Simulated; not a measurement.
# Cm4Si8, PBE +U: a self-consistent calculation at fixed positions

Program: an electronic-structure code (development build), plane waves with its own PAW datasets. The cell matches entry 1536282 of the Crystallography Open Database, at 0.978 times its volume per atom.

## Input

Lengths are in Å, energies in eV and positions fractional. Keys for the starting density, mixing and convergence are left out.

```yaml
crystal:
  lattice:
    - [-1.96713329, 1.96713329, 6.8102621]
    - [3.93426658, -3.93426658, 13.62052421]
    - [1.96713329, 1.96713329, -6.8102621]
  atoms:
    - { symbol: Cm, position: [0.0, 0.0, 0.0] }
    - { symbol: Cm, position: [0.0, 0.5, 0.0] }
    - { symbol: Cm, position: [0.75, 0.125, 0.5] }
    - { symbol: Cm, position: [0.75, 0.625, 0.5] }
    - { symbol: Si, position: [0.417, 0.2085, 0.0] }
    - { symbol: Si, position: [0.417, 0.7085, 0.0] }
    - { symbol: Si, position: [0.167, 0.3335, 0.5] }
    - { symbol: Si, position: [0.167, 0.8335, 0.5] }
    - { symbol: Si, position: [0.333, 0.4165, 0.5] }
    - { symbol: Si, position: [0.333, 0.9165, 0.5] }
    - { symbol: Si, position: [0.583, 0.2915, 0.0] }
    - { symbol: Si, position: [0.583, 0.7915, 0.0] }
kpoints:
  mp_grid: { grid: [5, 3, 6], shift: [0.0, 0.5, 0.5] }
magnetization:
  spin_polarized: true
scf:
  occupations: { method: fermi_dirac }
hamiltonian:
  pseudopotentials: { kind: paw }
  xc: pbe
  hubbard:
    projectors: all-electron-ortho-atomic
    sites: [{ species: Cm, l: f, u_eff: 4.57 }]
basis:
  ecutwfc: 420
```

## Result

- Free energy: -69866.8858 eV per cell, -5822.2405 eV per atom (its zero depends on the PAW datasets)
- Energy extrapolated to zero smearing: -69866.7987 eV per cell
- Valence electrons: 104
- k-points at the start of the run: 45 (the crystal's symmetry wasn't imposed)
- Spin: collinear
- Total spin moment of the cell: about 0.0 μB

Electrons near each atom are the smooth valence density's integral over a sphere (radii in Å: Cm 1.40, Si 1.40). The spheres may overlap, only waves up to 11 Å⁻¹ are summed, and the values aren't ionic charges. The spin moments are the program's own, from other spheres that don't overlap.

| Atom | Electrons | Spin moment, μB |
|---|---|---|
| Cm 1 | 15.51 | -6.84 |
| Cm 2 | 15.51 | 6.84 |
| Cm 3 | 15.51 | -6.84 |
| Cm 4 | 15.51 | 6.84 |
| Si 5 | 3.89 | 0.01 |
| Si 6 | 3.89 | -0.01 |
| Si 7 | 3.89 | 0.00 |
| Si 8 | 3.89 | 0.00 |
| Si 9 | 3.89 | -0.01 |
| Si 10 | 3.89 | 0.01 |
| Si 11 | 3.89 | 0.00 |
| Si 12 | 3.89 | 0.00 |

Long-wave Fourier components of the smooth valence density, as its integral over the cell times exp(-iG·r), in electrons:

| h k l | d, Å | Re | Im |
|---|---|---|---|
| 0 2 0 | 3.780 | 17.1 | -17.1 |
| 0 2 -1 | 3.780 | 17.1 | 17.1 |
| 1 0 0 | 3.780 | 17.1 | 17.1 |
| 1 0 -1 | 3.780 | 17.1 | -17.1 |
| 2 4 -2 | 3.405 | 37.2 | 0.00 |
| 1 4 -1 | 2.973 | 18.8 | 18.8 |
| 1 4 -2 | 2.973 | 18.8 | -18.8 |
| 2 2 -1 | 2.973 | 18.8 | -18.8 |
| 2 2 -2 | 2.973 | 18.8 | 18.8 |
| 0 4 -1 | 2.575 | 34.3 | 0.00 |
| 1 2 0 | 2.575 | 34.3 | 0.00 |
| 1 2 -2 | 2.575 | 34.3 | 0.00 |
| 2 0 -1 | 2.575 | 34.3 | 0.00 |
| 2 6 -2 | 2.240 | 14.0 | -14.0 |

This state isn't known to be the ground state. An open f shell has many self-consistent states, and a run often ends in a higher one.
